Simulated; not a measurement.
# Na2Li2Rb2, r2SCAN: a self-consistent calculation at fixed positions

Program: an electronic-structure code (development build), plane waves with its own PAW datasets. The cell is a known structure type with other elements put in, at an estimated volume. It was generated, and needn't be a real material.

## Input

Lengths are in Å, energies in eV and positions fractional. Keys for the starting density, mixing and convergence are left out.

```yaml
crystal:
  lattice:
    - [4.72826, 0.0, 0.0]
    - [0.0, 4.72826, 0.0]
    - [0.0, 0.0, 7.540397]
  atoms:
    - { symbol: Na, position: [0.25, 0.25, 0.2056] }
    - { symbol: Na, position: [0.75, 0.75, 0.7944] }
    - { symbol: Li, position: [0.75, 0.25, 0.0] }
    - { symbol: Li, position: [0.25, 0.75, 0.0] }
    - { symbol: Rb, position: [0.25, 0.25, 0.67] }
    - { symbol: Rb, position: [0.75, 0.75, 0.33] }
kpoints:
  mp_grid: { grid: [4, 4, 3], shift: [0.0, 0.0, 0.0] }
magnetization:
  spin_polarized: false
scf:
  occupations: { method: fermi_dirac }
  lower_state_search: "off"
hamiltonian:
  pseudopotentials: { kind: paw }
  xc: r2scan
basis:
  ecutwfc: 500
```

## Result

- Free energy: -9940.5846 eV per cell, -1656.7641 eV per atom (its zero depends on the PAW datasets)
- Energy extrapolated to zero smearing: -9940.5168 eV per cell
- Valence electrons: 42
- k-points at the start of the run: 12
- Spin: not polarised

Electrons near each atom are the smooth valence density's integral over a sphere (radii in Å: Na 1.40, Li 1.40, Rb 1.40). The spheres may overlap, only waves up to 11 Å⁻¹ are summed, and the values aren't ionic charges.

| Atom | Electrons |
|---|---|
| Na 1 | 8.40 |
| Na 2 | 8.40 |
| Li 3 | 2.58 |
| Li 4 | 2.58 |
| Rb 5 | 7.51 |
| Rb 6 | 7.51 |

Long-wave Fourier components of the smooth valence density, as its integral over the cell times exp(-iG·r), in electrons:

| h k l | d, Å | Re | Im |
|---|---|---|---|
| 0 0 1 | 7.540 | 2.74 | 0.00 |
| 0 1 1 | 4.006 | -4.41 | 0.00 |
| 0 1 -1 | 4.006 | 4.41 | 0.00 |
| 1 0 1 | 4.006 | -4.41 | 0.00 |
| 1 0 -1 | 4.006 | 4.41 | 0.00 |
| 0 0 2 | 3.770 | -13.7 | 0.00 |
| 1 1 0 | 3.343 | -19.4 | 0.00 |
| 1 -1 0 | 3.343 | 19.4 | 0.00 |
| 1 1 1 | 3.056 | 3.98 | 0.00 |
| 1 1 -1 | 3.056 | 3.98 | 0.00 |
| 1 -1 1 | 3.056 | -3.98 | 0.00 |
| 1 -1 -1 | 3.056 | -3.98 | 0.00 |
| 0 1 2 | 2.948 | -13.9 | 0.00 |
| 0 1 -2 | 2.948 | 13.9 | 0.00 |

This state isn't known to be the ground state.
